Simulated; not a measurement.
# H2Fe2O8, PBE: a self-consistent calculation at fixed positions

Program: an electronic-structure code (development build), plane waves with its own PAW datasets. The cell is a known structure type with other elements put in, then strained and with its atoms displaced. It was generated, and needn't be a real material.

## Input

Lengths are in Å, energies in eV and positions fractional. Keys for the starting density, mixing and convergence are left out.

```yaml
crystal:
  lattice:
    - [4.685088, 0.107073, -0.146225]
    - [0.12425, 5.508129, 0.128704]
    - [-0.153871, 0.111212, 4.4544]
  atoms:
    - { symbol: H, position: [0.985754, 0.189921, 0.239002] }
    - { symbol: H, position: [0.019048, 0.813838, 0.775598] }
    - { symbol: Fe, position: [0.50141, 0.318641, 0.764125] }
    - { symbol: Fe, position: [0.492568, 0.668804, 0.244975] }
    - { symbol: O, position: [0.157435, 0.20708, 0.894497] }
    - { symbol: O, position: [0.859811, 0.193548, 0.634346] }
    - { symbol: O, position: [0.852664, 0.793529, 0.091451] }
    - { symbol: O, position: [0.167457, 0.818821, 0.393277] }
    - { symbol: O, position: [0.225546, 0.277932, 0.308945] }
    - { symbol: O, position: [0.788641, 0.311188, 0.205777] }
    - { symbol: O, position: [0.782472, 0.703565, 0.70075] }
    - { symbol: O, position: [0.209123, 0.706888, 0.805792] }
kpoints:
  mp_grid: { grid: [4, 4, 4], shift: [0.5, 0.0, 0.0] }
magnetization:
  spin_polarized: false
scf:
  occupations: { method: fermi_dirac }
  lower_state_search: "off"
hamiltonian:
  pseudopotentials: { kind: paw }
  xc: pbe
basis:
  ecutwfc: 420
```

## Result

- Free energy: -13505.3172 eV per cell, -1125.4431 eV per atom (its zero depends on the PAW datasets)
- Energy extrapolated to zero smearing: -13505.0864 eV per cell
- Valence electrons: 82
- k-points at the start of the run: 32
- Spin: not polarised

Electrons near each atom are the smooth valence density's integral over a sphere (radii in Å: H 0.66, Fe 1.40, O 0.95). The spheres may overlap, only waves up to 11 Å⁻¹ are summed, and the values aren't ionic charges.

| Atom | Electrons |
|---|---|
| H 1 | 0.86 |
| H 2 | 0.97 |
| Fe 3 | 15.54 |
| Fe 4 | 15.44 |
| O 5 | 5.39 |
| O 6 | 5.36 |
| O 7 | 5.34 |
| O 8 | 5.35 |
| O 9 | 5.40 |
| O 10 | 5.51 |
| O 11 | 5.38 |
| O 12 | 5.56 |

Long-wave Fourier components of the smooth valence density, as its integral over the cell times exp(-iG·r), in electrons:

| h k l | d, Å | Re | Im |
|---|---|---|---|
| 0 1 0 | 5.498 | -11.1 | -0.64 |
| 1 0 0 | 4.673 | -9.17 | -1.25 |
| 0 0 1 | 4.443 | 2.41 | 0.91 |
| 1 1 0 | 3.648 | 14.0 | -0.98 |
| 0 1 1 | 3.545 | 13.2 | 0.84 |
| 1 -1 0 | 3.480 | 13.5 | -1.56 |
| 0 1 -1 | 3.374 | -15.6 | -1.04 |
| 1 0 -1 | 3.334 | 0.80 | -0.31 |
| 1 0 1 | 3.117 | -1.82 | 1.79 |
| 1 -1 -1 | 2.856 | -11.8 | -0.37 |
| 1 1 -1 | 2.846 | 14.5 | 2.68 |
| 1 1 1 | 2.794 | -23.1 | 0.69 |
| 0 2 0 | 2.749 | -39.3 | -0.58 |
| 1 -1 1 | 2.636 | 20.8 | -0.90 |

This state isn't known to be the ground state.
